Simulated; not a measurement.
# Pt3Co4B4, PBE: a self-consistent calculation at fixed positions

Program: an electronic-structure code (development build), plane waves with its own PAW datasets. The cell is a crystal's, with a point defect. It was generated, and needn't be a real material.

## Input

Lengths are in Å, energies in eV and positions fractional. Keys for the starting density, mixing and convergence are left out.

```yaml
crystal:
  lattice:
    - [5.653334, -0.035428, -0.102586]
    - [-0.020205, 3.314129, -0.126273]
    - [-0.119042, -0.256936, 6.3476]
  atoms:
    - { symbol: Pt, position: [0.450438, 0.769226, 0.683383] }
    - { symbol: Pt, position: [0.51576, 0.26471, 0.328768] }
    - { symbol: Pt, position: [0.985726, 0.775599, 0.790301] }
    - { symbol: Co, position: [0.138155, 0.206257, 0.541634] }
    - { symbol: Co, position: [0.34554, 0.756759, 0.085526] }
    - { symbol: Co, position: [0.639569, 0.23469, 0.931293] }
    - { symbol: Co, position: [0.836582, 0.841233, 0.428702] }
    - { symbol: B, position: [0.765889, 0.262007, 0.605546] }
    - { symbol: B, position: [0.699633, 0.747165, 0.126678] }
    - { symbol: B, position: [0.288058, 0.262353, 0.928413] }
    - { symbol: B, position: [0.19728, 0.830591, 0.358647] }
kpoints:
  mp_grid: { grid: [3, 5, 3], shift: [0.5, 0.5, 0.0] }
magnetization:
  spin_polarized: false
scf:
  occupations: { method: fermi_dirac }
  lower_state_search: "off"
hamiltonian:
  pseudopotentials: { kind: paw }
  xc: pbe
basis:
  ecutwfc: 420
```

## Result

- Free energy: -58694.0960 eV per cell, -5335.8269 eV per atom (its zero depends on the PAW datasets)
- Energy extrapolated to zero smearing: -58693.9519 eV per cell
- Valence electrons: 134
- k-points at the start of the run: 23
- Spin: not polarised

Electrons near each atom are the smooth valence density's integral over a sphere (radii in Å: Pt 1.40, Co 1.39, B 1.15). The spheres may overlap, only waves up to 11 Å⁻¹ are summed, and the values aren't ionic charges.

| Atom | Electrons |
|---|---|
| Pt 1 | 17.27 |
| Pt 2 | 17.43 |
| Pt 3 | 17.21 |
| Co 4 | 17.85 |
| Co 5 | 17.83 |
| Co 6 | 17.49 |
| Co 7 | 17.80 |
| B 8 | 3.25 |
| B 9 | 2.91 |
| B 10 | 3.01 |
| B 11 | 3.35 |

Long-wave Fourier components of the smooth valence density, as its integral over the cell times exp(-iG·r), in electrons:

| h k l | d, Å | Re | Im |
|---|---|---|---|
| 0 0 1 | 6.330 | -11.1 | 10.5 |
| 1 0 0 | 5.650 | -15.5 | -1.20 |
| 1 0 -1 | 4.296 | -18.2 | -12.8 |
| 1 0 1 | 4.138 | -16.6 | 12.4 |
| 0 1 0 | 3.306 | 15.4 | 9.77 |
| 0 0 2 | 3.165 | 11.2 | 8.25 |
| 0 1 -1 | 3.030 | -1.11 | 3.79 |
| 1 -1 0 | 2.872 | 1.41 | -6.64 |
| 0 1 1 | 2.840 | -14.2 | 6.05 |
| 1 1 0 | 2.836 | 11.0 | 11.9 |
| 2 0 0 | 2.825 | 9.95 | 3.25 |
| 1 0 -2 | 2.807 | 33.3 | -4.85 |
| 1 0 2 | 2.718 | -22.4 | 5.18 |
| 1 1 -1 | 2.675 | 14.9 | 3.53 |

This state isn't known to be the ground state.
